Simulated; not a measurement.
# F6Li2Co, LDA +U: a self-consistent calculation at fixed positions

Program: an electronic-structure code (development build), plane waves with its own PAW datasets. The cell is a known structure type with other elements put in, at an estimated volume. It was generated, and needn't be a real material.

## Input

Lengths are in Å, energies in eV and positions fractional. Keys for the starting density, mixing and convergence are left out.

```yaml
crystal:
  lattice:
    - [4.83911, 0.0, 0.0]
    - [-2.419555, 4.190796, 0.0]
    - [0.0, 0.0, 4.528163]
  atoms:
    - { symbol: F, position: [0.333, 0.0, 0.24] }
    - { symbol: F, position: [0.0, 0.333, 0.24] }
    - { symbol: F, position: [0.667, 0.667, 0.24] }
    - { symbol: F, position: [0.0, 0.667, 0.76] }
    - { symbol: F, position: [0.667, 0.0, 0.76] }
    - { symbol: F, position: [0.333, 0.333, 0.76] }
    - { symbol: Li, position: [0.3333, 0.6667, 0.5] }
    - { symbol: Li, position: [0.6667, 0.3333, 0.5] }
    - { symbol: Co, position: [0.0, 0.0, 0.0] }
kpoints:
  mp_grid: { grid: [4, 4, 4], shift: [0.0, 0.0, 0.5] }
magnetization:
  spin_polarized: true
  magnetic_field: 6.91
scf:
  occupations: { method: fermi_dirac, width: 0.0811 }
hamiltonian:
  pseudopotentials: { kind: paw }
  xc: lda
  hubbard:
    projectors: all-electron-ortho-atomic
    sites: [{ species: Co, l: d, u_eff: 2.87 }]
basis:
  ecutwfc: 420
```

## Result

- Free energy: -10229.1105 eV per cell, -1136.5678 eV per atom (its zero depends on the PAW datasets)
- Energy extrapolated to zero smearing: -10229.1074 eV per cell
- Valence electrons: 65
- k-points at the start of the run: 20
- Spin: collinear
- Total spin moment of the cell: about 5.0 μB

Electrons near each atom are the smooth valence density's integral over a sphere (radii in Å: F 0.96, Li 1.40, Co 1.39). The spheres may overlap, only waves up to 11 Å⁻¹ are summed, and the values aren't ionic charges. The spin moments are the program's own, from other spheres that don't overlap.

| Atom | Electrons | Spin moment, μB |
|---|---|---|
| F 1 | 6.63 | 0.25 |
| F 2 | 6.63 | 0.25 |
| F 3 | 6.63 | 0.25 |
| F 4 | 6.63 | 0.25 |
| F 5 | 6.63 | 0.25 |
| F 6 | 6.63 | 0.25 |
| Li 7 | 3.64 | 0.00 |
| Li 8 | 3.64 | 0.00 |
| Co 9 | 16.83 | 3.23 |

Eigenvalues of the Hubbard occupation matrices (spin up; spin down):

- Co 9 3d: 0.99 0.99 1.00 1.00 1.00; 0.30 0.30 0.34 0.39 0.39

Long-wave Fourier components of the smooth valence density, as its integral over the cell times exp(-iG·r), in electrons:

| h k l | d, Å | Re | Im |
|---|---|---|---|
| 0 0 1 | 4.528 | 12.1 | 0.00 |
| 1 0 0 | 4.191 | 11.7 | 0.00 |
| 0 1 0 | 4.191 | 11.7 | 0.00 |
| 1 -1 0 | 4.191 | 11.7 | 0.00 |
| 0 1 1 | 3.076 | 14.1 | 0.00 |
| 0 1 -1 | 3.076 | 14.1 | 0.00 |
| 1 0 1 | 3.076 | 14.1 | 0.00 |
| 1 0 -1 | 3.076 | 14.1 | 0.00 |
| 1 -1 1 | 3.076 | 14.1 | 0.00 |
| 1 -1 -1 | 3.076 | 14.1 | 0.00 |
| 0 0 2 | 2.264 | -13.0 | 0.00 |
| 1 1 1 | 2.134 | -15.9 | 0.00 |
| 1 1 -1 | 2.134 | 27.9 | 0.00 |
| 2 -1 1 | 2.134 | 27.9 | 0.00 |

This state isn't known to be the ground state.
